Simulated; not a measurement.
# Tm3SiMn3Ho2, a composed functional: a self-consistent calculation at fixed positions

Program: an electronic-structure code (development build), plane waves with its own PAW datasets. The cell is a known structure type with other elements put in, at an estimated volume. It was generated, and needn't be a real material.

## Input

Lengths are in Å, energies in eV and positions fractional. Keys for the starting density, mixing and convergence are left out.

```yaml
crystal:
  lattice:
    - [3.565559, 6.175725, 0.0]
    - [-3.565559, 6.175725, 0.0]
    - [0.0, 0.0, 4.345055]
  atoms:
    - { symbol: Tm, position: [0.568, 0.432, 0.5] }
    - { symbol: Tm, position: [0.432, 0.0, 0.5] }
    - { symbol: Tm, position: [0.0, 0.568, 0.5] }
    - { symbol: Si, position: [0.0, 0.0, 0.5] }
    - { symbol: Mn, position: [0.242, 0.758, 0.0] }
    - { symbol: Mn, position: [0.758, 0.0, 0.0] }
    - { symbol: Mn, position: [0.0, 0.242, 0.0] }
    - { symbol: Ho, position: [0.3333, 0.3334, 0.0] }
    - { symbol: Ho, position: [0.6667, 0.6666, 0.0] }
kpoints:
  mp_grid: { grid: [3, 3, 4], shift: [0.0, 0.0, 0.5] }
magnetization:
  spin_polarized: false
scf:
  occupations: { method: gaussian, width: 0.2256 }
hamiltonian:
  pseudopotentials: { kind: paw }
  xc: { exchange: r2scan, correlation: pbe }
basis:
  ecutwfc: 500
```

## Result

- Free energy: -73752.3371 eV per cell, -8194.7041 eV per atom (its zero depends on the PAW datasets)
- Energy extrapolated to zero smearing: -73751.6618 eV per cell
- Valence electrons: 160
- k-points at the start of the run: 18 (the crystal's symmetry wasn't imposed)
- Spin: not polarised

Electrons near each atom are the smooth valence density's integral over a sphere (radii in Å: Tm 1.40, Si 1.40, Mn 1.40, Ho 1.40). The spheres may overlap, only waves up to 11 Å⁻¹ are summed, and the values aren't ionic charges.

| Atom | Electrons |
|---|---|
| Tm 1 | 20.95 |
| Tm 2 | 20.95 |
| Tm 3 | 20.95 |
| Si 4 | 3.10 |
| Mn 5 | 14.25 |
| Mn 6 | 14.25 |
| Mn 7 | 14.25 |
| Ho 8 | 19.25 |
| Ho 9 | 19.25 |

Long-wave Fourier components of the smooth valence density, as its integral over the cell times exp(-iG·r), in electrons:

| h k l | d, Å | Re | Im |
|---|---|---|---|
| 0 1 0 | 6.176 | -17.5 | 0.00 |
| 1 0 0 | 6.176 | -17.5 | 0.00 |
| 1 1 0 | 6.176 | -17.5 | 0.00 |
| 0 0 1 | 4.345 | 12.3 | 0.00 |
| 1 -1 0 | 3.566 | 1.35 | -5.45 |
| 1 2 0 | 3.566 | 1.35 | -5.45 |
| 2 1 0 | 3.566 | 1.34 | 5.45 |
| 0 1 1 | 3.554 | 10.0 | 0.00 |
| 0 1 -1 | 3.554 | 10.0 | 0.00 |
| 1 0 1 | 3.554 | 10.0 | 0.00 |
| 1 0 -1 | 3.554 | 10.0 | 0.00 |
| 1 1 1 | 3.554 | 10.0 | 0.00 |
| 1 1 -1 | 3.554 | 10.0 | 0.00 |
| 0 2 0 | 3.088 | 14.0 | 0.00 |

This state isn't known to be the ground state.
